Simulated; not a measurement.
# V4O4H4F4, r2SCAN: a self-consistent calculation at fixed positions

Program: an electronic-structure code (development build), plane waves with its own PAW datasets. The cell is a known structure type with other elements put in, at an estimated volume. It was generated, and needn't be a real material.

## Input

Lengths are in Å, energies in eV and positions fractional. Keys for the starting density, mixing and convergence are left out.

```yaml
crystal:
  lattice:
    - [10.18645197, 0.0, 0.0]
    - [0.0, 3.09985669, 0.0]
    - [0.0, 0.0, 4.69734036]
  atoms:
    - { symbol: V, position: [0.13816, 0.75, 0.5313] }
    - { symbol: V, position: [0.36184, 0.25, 0.0313] }
    - { symbol: V, position: [0.63816, 0.75, 0.9687] }
    - { symbol: V, position: [0.86184, 0.25, 0.4687] }
    - { symbol: O, position: [0.449, 0.75, 0.787] }
    - { symbol: O, position: [0.051, 0.25, 0.287] }
    - { symbol: O, position: [0.949, 0.75, 0.713] }
    - { symbol: O, position: [0.551, 0.25, 0.213] }
    - { symbol: H, position: [0.9394, 0.75, 0.9029] }
    - { symbol: H, position: [0.5606, 0.25, 0.4029] }
    - { symbol: H, position: [0.4394, 0.75, 0.5971] }
    - { symbol: H, position: [0.0606, 0.25, 0.0971] }
    - { symbol: F, position: [0.204, 0.25, 0.774] }
    - { symbol: F, position: [0.296, 0.75, 0.274] }
    - { symbol: F, position: [0.704, 0.25, 0.726] }
    - { symbol: F, position: [0.796, 0.75, 0.226] }
kpoints:
  mp_grid: { grid: [2, 6, 4], shift: [0.0, 0.5, 0.0] }
magnetization:
  spin_polarized: false
scf:
  occupations: { method: fermi_dirac }
  lower_state_search: "off"
hamiltonian:
  pseudopotentials: { kind: paw }
  xc: r2scan
basis:
  ecutwfc: 500
```

## Result

- Free energy: -17247.5935 eV per cell, -1077.9746 eV per atom (its zero depends on the PAW datasets)
- Energy extrapolated to zero smearing: -17247.2423 eV per cell
- Valence electrons: 108
- k-points at the start of the run: 18
- Spin: not polarised

Electrons near each atom are the smooth valence density's integral over a sphere (radii in Å: V 1.40, O 0.95, H 0.66, F 0.96). The spheres may overlap, only waves up to 11 Å⁻¹ are summed, and the values aren't ionic charges.

| Atom | Electrons |
|---|---|
| V 1 | 12.46 |
| V 2 | 12.46 |
| V 3 | 12.46 |
| V 4 | 12.46 |
| O 5 | 5.99 |
| O 6 | 5.99 |
| O 7 | 5.99 |
| O 8 | 5.99 |
| H 9 | 1.26 |
| H 10 | 1.26 |
| H 11 | 1.26 |
| H 12 | 1.26 |
| F 13 | 6.80 |
| F 14 | 6.80 |
| F 15 | 6.80 |
| F 16 | 6.80 |

Long-wave Fourier components of the smooth valence density, as its integral over the cell times exp(-iG·r), in electrons:

| h k l | d, Å | Re | Im |
|---|---|---|---|
| 2 0 0 | 5.093 | -8.81 | 0.00 |
| 1 0 1 | 4.266 | -27.2 | 0.00 |
| 1 0 -1 | 4.266 | -27.2 | 0.00 |
| 2 0 1 | 3.453 | 7.18 | 0.00 |
| 2 0 -1 | 3.453 | -7.18 | 0.00 |
| 3 0 1 | 2.752 | 22.5 | 0.00 |
| 3 0 -1 | 2.752 | 22.5 | 0.00 |
| 2 1 0 | 2.648 | 7.94 | 0.00 |
| 2 -1 0 | 2.648 | -7.94 | 0.00 |
| 0 1 1 | 2.587 | -2.94 | 0.00 |
| 0 1 -1 | 2.587 | 2.94 | 0.00 |
| 4 0 0 | 2.547 | -15.5 | 0.00 |
| 1 1 1 | 2.508 | -24.0 | 0.00 |
| 1 1 -1 | 2.508 | -24.0 | 0.00 |

This state isn't known to be the ground state.
